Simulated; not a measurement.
# W2Zn2O8, PBE: a self-consistent calculation at fixed positions

Program: an electronic-structure code (development build), plane waves with its own PAW datasets. The cell is disordered. It was generated, and needn't be a real material.

## Input

Lengths are in Å, energies in eV and positions fractional. Keys for the starting density, mixing and convergence are left out.

```yaml
crystal:
  lattice:
    - [4.996804, -0.311458, -0.23129]
    - [-0.907493, 5.444195, 0.910121]
    - [0.083436, 0.961851, 5.79216]
  atoms:
    - { symbol: W, position: [0.524755, 0.865161, 0.980926] }
    - { symbol: W, position: [0.867855, 0.667975, 0.454841] }
    - { symbol: Zn, position: [0.334339, 0.486506, 0.722103] }
    - { symbol: Zn, position: [0.951571, 0.137694, 0.596423] }
    - { symbol: O, position: [0.176974, 0.124224, 0.273398] }
    - { symbol: O, position: [0.898916, 0.318743, 0.904281] }
    - { symbol: O, position: [0.772966, 0.168295, 0.227967] }
    - { symbol: O, position: [0.402975, 0.407824, 0.374738] }
    - { symbol: O, position: [0.126191, 0.082556, 0.968286] }
    - { symbol: O, position: [0.430784, 0.860858, 0.407547] }
    - { symbol: O, position: [0.499414, 0.347125, 0.095841] }
    - { symbol: O, position: [0.867217, 0.549959, 0.068451] }
kpoints:
  mp_grid: { grid: [4, 4, 3], shift: [0.0, 0.5, 0.5] }
magnetization:
  spin_polarized: false
scf:
  occupations: { method: fermi_dirac }
  lower_state_search: "off"
hamiltonian:
  pseudopotentials: { kind: paw }
  xc: pbe
basis:
  ecutwfc: 420
```

## Result

- Free energy: -31911.3213 eV per cell, -2659.2768 eV per atom (its zero depends on the PAW datasets)
- Energy extrapolated to zero smearing: -31911.1253 eV per cell
- Valence electrons: 100
- k-points at the start of the run: 24
- Spin: not polarised

Electrons near each atom are the smooth valence density's integral over a sphere (radii in Å: W 1.40, Zn 1.40, O 0.95). The spheres may overlap, only waves up to 11 Å⁻¹ are summed, and the values aren't ionic charges.

| Atom | Electrons |
|---|---|
| W 1 | 11.63 |
| W 2 | 11.70 |
| Zn 3 | 11.19 |
| Zn 4 | 11.12 |
| O 5 | 5.30 |
| O 6 | 5.35 |
| O 7 | 5.31 |
| O 8 | 5.35 |
| O 9 | 5.39 |
| O 10 | 5.33 |
| O 11 | 5.31 |
| O 12 | 5.31 |

Long-wave Fourier components of the smooth valence density, as its integral over the cell times exp(-iG·r), in electrons:

| h k l | d, Å | Re | Im |
|---|---|---|---|
| 0 0 1 | 5.565 | 0.57 | -4.26 |
| 0 1 0 | 5.164 | -2.15 | -8.67 |
| 1 0 0 | 4.875 | 1.48 | 2.14 |
| 0 1 1 | 4.577 | 3.91 | -9.79 |
| 1 -1 0 | 4.035 | 9.67 | 11.8 |
| 1 0 1 | 3.730 | -2.97 | 5.84 |
| 1 -1 -1 | 3.672 | 7.52 | -3.01 |
| 1 0 -1 | 3.607 | -14.2 | -3.00 |
| 0 1 -1 | 3.300 | 1.98 | 1.34 |
| 1 1 0 | 3.199 | 1.59 | -10.0 |
| 1 1 1 | 3.079 | -5.87 | -2.23 |
| 1 -1 1 | 2.971 | -24.6 | -0.04 |
| 0 1 2 | 2.856 | -2.31 | 13.6 |
| 0 0 2 | 2.782 | 10.4 | 1.44 |

This state isn't known to be the ground state.
